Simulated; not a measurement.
# Ba2Cd4As4, PBE: a self-consistent calculation at fixed positions

Program: an electronic-structure code (development build), plane waves with its own PAW datasets. The cell is a crystal's, with a point defect. It was generated, and needn't be a real material.

## Input

Lengths are in Å, energies in eV and positions fractional. Keys for the starting density, mixing and convergence are left out.

```yaml
crystal:
  lattice:
    - [-2.35022, 2.32904, 5.539097]
    - [4.679658, 0.006032, -0.011356]
    - [2.362284, 7.006937, -5.54238]
  atoms:
    - { symbol: Ba, position: [0.985626, 0.996462, 0.02225] }
    - { symbol: Ba, position: [0.560932, 0.071602, 0.517354] }
    - { symbol: Cd, position: [0.109356, 0.280673, 0.620082] }
    - { symbol: Cd, position: [0.630522, 0.30684, 0.100135] }
    - { symbol: As, position: [0.404698, 0.804527, 0.892741] }
    - { symbol: Cd, position: [0.889899, 0.765115, 0.36607] }
    - { symbol: As, position: [0.112547, 0.365449, 0.327068] }
    - { symbol: As, position: [0.564318, 0.329624, 0.796718] }
    - { symbol: Cd, position: [0.37472, 0.620527, 0.164895] }
    - { symbol: As, position: [0.93212, 0.710401, 0.656294] }
kpoints:
  mp_grid: { grid: [3, 4, 2], shift: [0.5, 0.5, 0.0] }
magnetization:
  spin_polarized: false
scf:
  occupations: { method: fermi_dirac }
  lower_state_search: "off"
hamiltonian:
  pseudopotentials: { kind: paw }
  xc: pbe
basis:
  ecutwfc: 420
```

## Result

- Free energy: -64343.1689 eV per cell, -6434.3169 eV per atom (its zero depends on the PAW datasets)
- Energy extrapolated to zero smearing: -64343.0889 eV per cell
- Valence electrons: 160
- k-points at the start of the run: 12
- Spin: not polarised

Electrons near each atom are the smooth valence density's integral over a sphere (radii in Å: Ba 1.40, Cd 1.40, As 1.40). The spheres may overlap, only waves up to 11 Å⁻¹ are summed, and the values aren't ionic charges.

| Atom | Electrons |
|---|---|
| Ba 1 | 7.42 |
| Ba 2 | 7.43 |
| Cd 3 | 18.91 |
| Cd 4 | 18.82 |
| As 5 | 14.14 |
| Cd 6 | 18.88 |
| As 7 | 14.21 |
| As 8 | 14.15 |
| Cd 9 | 19.01 |
| As 10 | 14.16 |

Long-wave Fourier components of the smooth valence density, as its integral over the cell times exp(-iG·r), in electrons:

| h k l | d, Å | Re | Im |
|---|---|---|---|
| 0 0 1 | 8.604 | -0.77 | -7.15 |
| 1 0 0 | 5.787 | 2.18 | -1.55 |
| 1 0 -1 | 5.534 | -45.1 | 1.34 |
| 1 -1 -1 | 4.318 | -31.3 | 1.47 |
| 0 1 0 | 4.303 | -21.2 | -2.64 |
| 0 0 2 | 4.302 | -11.8 | -15.2 |
| 1 0 1 | 4.300 | -42.8 | -1.98 |
| 0 1 1 | 4.111 | 7.00 | 11.6 |
| 1 -1 0 | 4.110 | 5.57 | -0.27 |
| 1 0 -2 | 4.001 | 2.82 | 5.20 |
| 1 -1 -2 | 3.649 | -10.9 | 0.36 |
| 0 1 -1 | 3.630 | -10.2 | -10.7 |
| 0 1 2 | 3.309 | -0.47 | 11.0 |
| 1 -1 1 | 3.301 | -3.05 | -5.42 |

This state isn't known to be the ground state.
